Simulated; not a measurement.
# O10RbNb3Sr2, PBE: a self-consistent calculation at fixed positions

Program: an electronic-structure code (development build), plane waves with its own PAW datasets. The cell is disordered. It was generated, and needn't be a real material.

## Input

Lengths are in Å, energies in eV and positions fractional. Keys for the starting density, mixing and convergence are left out.

```yaml
crystal:
  lattice:
    - [6.776367, 0.051514, -1.460849]
    - [-0.641119, 6.761373, -0.348485]
    - [0.002554, -0.06065, 5.806456]
  atoms:
    - { symbol: O, position: [0.812266, 0.783375, 0.217675] }
    - { symbol: O, position: [0.724642, 0.42985, 0.446668] }
    - { symbol: O, position: [0.968316, 0.637514, 0.081802] }
    - { symbol: O, position: [0.7522, 0.658966, 0.800916] }
    - { symbol: O, position: [0.726732, 0.835474, 0.567771] }
    - { symbol: O, position: [0.597872, 0.913738, 0.81325] }
    - { symbol: Rb, position: [0.229792, 0.847907, 0.501549] }
    - { symbol: O, position: [0.727718, 0.258325, 0.817654] }
    - { symbol: O, position: [0.483855, 0.16109, 0.82621] }
    - { symbol: Nb, position: [0.179029, 0.364559, 0.304053] }
    - { symbol: Nb, position: [0.530895, 0.134841, 0.246465] }
    - { symbol: Nb, position: [0.023679, 0.433652, 0.750842] }
    - { symbol: Sr, position: [0.446932, 0.646231, 0.042737] }
    - { symbol: Sr, position: [0.977816, 0.996899, 0.943646] }
    - { symbol: O, position: [0.710978, 0.390125, 0.086886] }
    - { symbol: O, position: [0.355589, 0.361724, 0.706615] }
kpoints:
  mp_grid: { grid: [3, 3, 3], shift: [0.5, 0.0, 0.5] }
magnetization:
  spin_polarized: false
scf:
  occupations: { method: fermi_dirac }
  lower_state_search: "off"
hamiltonian:
  pseudopotentials: { kind: paw }
  xc: pbe
basis:
  ecutwfc: 420
```

## Result

- Free energy: -29657.8727 eV per cell, -1853.6170 eV per atom (its zero depends on the PAW datasets)
- Energy extrapolated to zero smearing: -29657.6412 eV per cell
- Valence electrons: 128
- k-points at the start of the run: 14
- Spin: not polarised

Electrons near each atom are the smooth valence density's integral over a sphere (radii in Å: O 0.95, Rb 1.40, Nb 1.40, Sr 1.40). The spheres may overlap, only waves up to 11 Å⁻¹ are summed, and the values aren't ionic charges.

| Atom | Electrons |
|---|---|
| O 1 | 5.36 |
| O 2 | 5.34 |
| O 3 | 5.40 |
| O 4 | 5.32 |
| O 5 | 5.28 |
| O 6 | 5.38 |
| Rb 7 | 7.52 |
| O 8 | 5.40 |
| O 9 | 5.35 |
| Nb 10 | 11.04 |
| Nb 11 | 10.85 |
| Nb 12 | 10.96 |
| Sr 13 | 8.09 |
| Sr 14 | 8.11 |
| O 15 | 5.34 |
| O 16 | 5.44 |

Long-wave Fourier components of the smooth valence density, as its integral over the cell times exp(-iG·r), in electrons:

| h k l | d, Å | Re | Im |
|---|---|---|---|
| 0 1 0 | 6.761 | -11.1 | -6.88 |
| 1 0 0 | 6.750 | -3.61 | 14.2 |
| 0 0 1 | 5.659 | 12.0 | 5.74 |
| 1 -1 0 | 5.005 | -4.14 | -4.33 |
| 1 0 -1 | 4.887 | 6.13 | 7.63 |
| 1 1 0 | 4.577 | -20.3 | 10.7 |
| 0 1 -1 | 4.519 | -0.05 | 1.13 |
| 0 1 1 | 4.179 | 0.09 | 1.73 |
| 1 1 -1 | 3.968 | 1.63 | 4.58 |
| 1 -1 -1 | 3.953 | 7.80 | 1.94 |
| 1 0 1 | 3.938 | -6.00 | 10.5 |
| 1 -1 1 | 3.573 | -5.58 | -2.75 |
| 0 2 0 | 3.380 | -5.10 | 15.8 |
| 2 0 0 | 3.375 | -2.45 | -7.30 |

This state isn't known to be the ground state.
